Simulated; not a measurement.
# NbCuN2, LDA: a self-consistent calculation at fixed positions

Program: an electronic-structure code (development build), plane waves with its own PAW datasets. The cell is a known structure type with other elements put in, then strained and with its atoms displaced. It was generated, and needn't be a real material.

## Input

Lengths are in Å, energies in eV and positions fractional. Keys for the starting density, mixing and convergence are left out.

```yaml
crystal:
  lattice:
    - [3.13583, -0.045852, 0.042752]
    - [-1.607625, 2.796877, -0.051837]
    - [0.105714, -1.914492, 5.941153]
  atoms:
    - { symbol: Nb, position: [0.500644, 0.987893, 0.497797] }
    - { symbol: Cu, position: [0.978835, 0.964925, 0.004575] }
    - { symbol: "N", position: [0.115448, 0.225543, 0.358207] }
    - { symbol: "N", position: [0.859094, 0.779457, 0.638834] }
kpoints:
  mp_grid: { grid: [7, 7, 3], shift: [0.0, 0.0, 0.5] }
magnetization:
  spin_polarized: true
  magnetic_field: 15.2
scf:
  occupations: { method: methfessel_paxton, width: 0.0193 }
hamiltonian:
  pseudopotentials: { kind: paw }
  xc: lda
basis:
  ecutwfc: 420
```

## Result

- Free energy: -11746.3087 eV per cell, -2936.5772 eV per atom (its zero depends on the PAW datasets)
- Energy extrapolated to zero smearing: -11746.3087 eV per cell
- Valence electrons: 42
- k-points at the start of the run: 74
- Spin: collinear, with every site's spin moment under 0.01 μB

Electrons near each atom are the smooth valence density's integral over a sphere (radii in Å: Nb 1.40, Cu 1.40, N 1.02). The spheres may overlap, only waves up to 11 Å⁻¹ are summed, and the values aren't ionic charges.

| Atom | Electrons |
|---|---|
| Nb 1 | 12.27 |
| Cu 2 | 18.27 |
| N 3 | 5.10 |
| N 4 | 5.09 |

Long-wave Fourier components of the smooth valence density, as its integral over the cell times exp(-iG·r), in electrons:

| h k l | d, Å | Re | Im |
|---|---|---|---|
| 0 0 1 | 5.918 | 1.08 | -0.70 |
| 0 0 2 | 2.959 | 19.8 | -0.68 |
| 0 1 -1 | 2.748 | 11.7 | 2.94 |
| 1 -1 0 | 2.716 | 13.1 | -0.19 |
| 1 0 0 | 2.670 | 12.1 | 2.20 |
| 1 -1 1 | 2.663 | 18.8 | -2.05 |
| 0 1 0 | 2.631 | 20.0 | 3.39 |
| 1 0 -1 | 2.571 | 19.4 | 2.11 |
| 0 1 -2 | 2.374 | 11.9 | 3.97 |
| 1 0 1 | 2.317 | 12.2 | 0.88 |
| 1 -1 -1 | 2.310 | 12.4 | -1.64 |
| 1 -1 2 | 2.217 | 4.21 | -1.95 |
| 0 1 1 | 2.163 | 3.39 | 1.94 |
| 1 0 -2 | 2.134 | 3.66 | 2.16 |

This state isn't known to be the ground state.
